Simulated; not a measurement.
# In2Fe2O6, r2SCAN: a self-consistent calculation at fixed positions

Program: an electronic-structure code (development build), plane waves with its own PAW datasets. The cell is a slab in vacuum. It was generated, and needn't be a real material.

## Input

Lengths are in Å, energies in eV and positions fractional. Keys for the starting density, mixing and convergence are left out.

```yaml
crystal:
  lattice:
    - [3.337246, 0.0, 0.0]
    - [0.031754, 11.976723, 0.0]
    - [0.0, 0.0, 15.600066]
  atoms:
    - { symbol: In, position: [0.75463, 0.999912, 0.09461] }
    - { symbol: In, position: [0.734039, 0.494788, 0.094996] }
    - { symbol: Fe, position: [0.244178, 0.249743, 0.031296], spin: 4.0 }
    - { symbol: Fe, position: [0.244429, 0.747726, 0.15322], spin: -4.0 }
    - { symbol: O, position: [0.248956, 0.08497, 0.032327] }
    - { symbol: O, position: [0.241724, 0.58263, 0.154345] }
    - { symbol: O, position: [0.237621, 0.415092, 0.029946] }
    - { symbol: O, position: [0.250406, 0.91193, 0.156113] }
    - { symbol: O, position: [0.754036, 0.247254, 0.095446] }
    - { symbol: O, position: [0.7363, 0.747754, 0.091941] }
kpoints:
  mp_grid: { grid: [5, 2, 1], shift: [0.0, 0.5, 0.0] }
magnetization:
  spin_polarized: true
scf:
  occupations: { method: fermi_dirac }
hamiltonian:
  pseudopotentials: { kind: paw }
  xc: r2scan
basis:
  ecutwfc: 500
```

## Result

- Free energy: -23602.0753 eV per cell, -2360.2075 eV per atom (its zero depends on the PAW datasets)
- Energy extrapolated to zero smearing: -23602.0653 eV per cell
- Valence electrons: 94
- k-points at the start of the run: 5
- Spin: collinear
- Total spin moment of the cell: about 0.0 μB

Electrons near each atom are the smooth valence density's integral over a sphere (radii in Å: In 1.40, Fe 1.40, O 0.95). The spheres may overlap, only waves up to 11 Å⁻¹ are summed, and the values aren't ionic charges. The spin moments are the program's own, from other spheres that don't overlap.

| Atom | Electrons | Spin moment, μB |
|---|---|---|
| In 1 | 11.30 | 0.00 |
| In 2 | 11.33 | 0.00 |
| Fe 3 | 15.59 | 3.69 |
| Fe 4 | 15.66 | -3.67 |
| O 5 | 5.64 | 0.10 |
| O 6 | 5.64 | -0.10 |
| O 7 | 5.65 | 0.10 |
| O 8 | 5.64 | -0.10 |
| O 9 | 5.62 | 0.42 |
| O 10 | 5.63 | -0.42 |

Long-wave Fourier components of the smooth valence density, as its integral over the cell times exp(-iG·r), in electrons:

| h k l | d, Å | Re | Im |
|---|---|---|---|
| 0 0 1 | 15.600 | 73.6 | -48.9 |
| 0 1 0 | 11.977 | -0.28 | -0.36 |
| 0 1 1 | 9.500 | 12.7 | -8.75 |
| 0 1 -1 | 9.500 | -13.1 | -9.06 |
| 0 0 2 | 7.800 | 28.2 | -67.4 |
| 0 1 2 | 6.536 | 10.8 | -25.6 |
| 0 1 -2 | 6.536 | -10.8 | -26.0 |
| 0 2 0 | 5.988 | -7.12 | 0.09 |
| 0 2 1 | 5.591 | -5.27 | 3.19 |
| 0 2 -1 | 5.591 | -5.22 | -3.04 |
| 0 0 3 | 5.200 | -10.1 | -50.9 |
| 0 1 3 | 4.770 | -6.06 | -33.9 |
| 0 1 -3 | 4.770 | 6.47 | -33.9 |
| 0 2 2 | 4.750 | -1.83 | 2.85 |

This state isn't known to be the ground state.
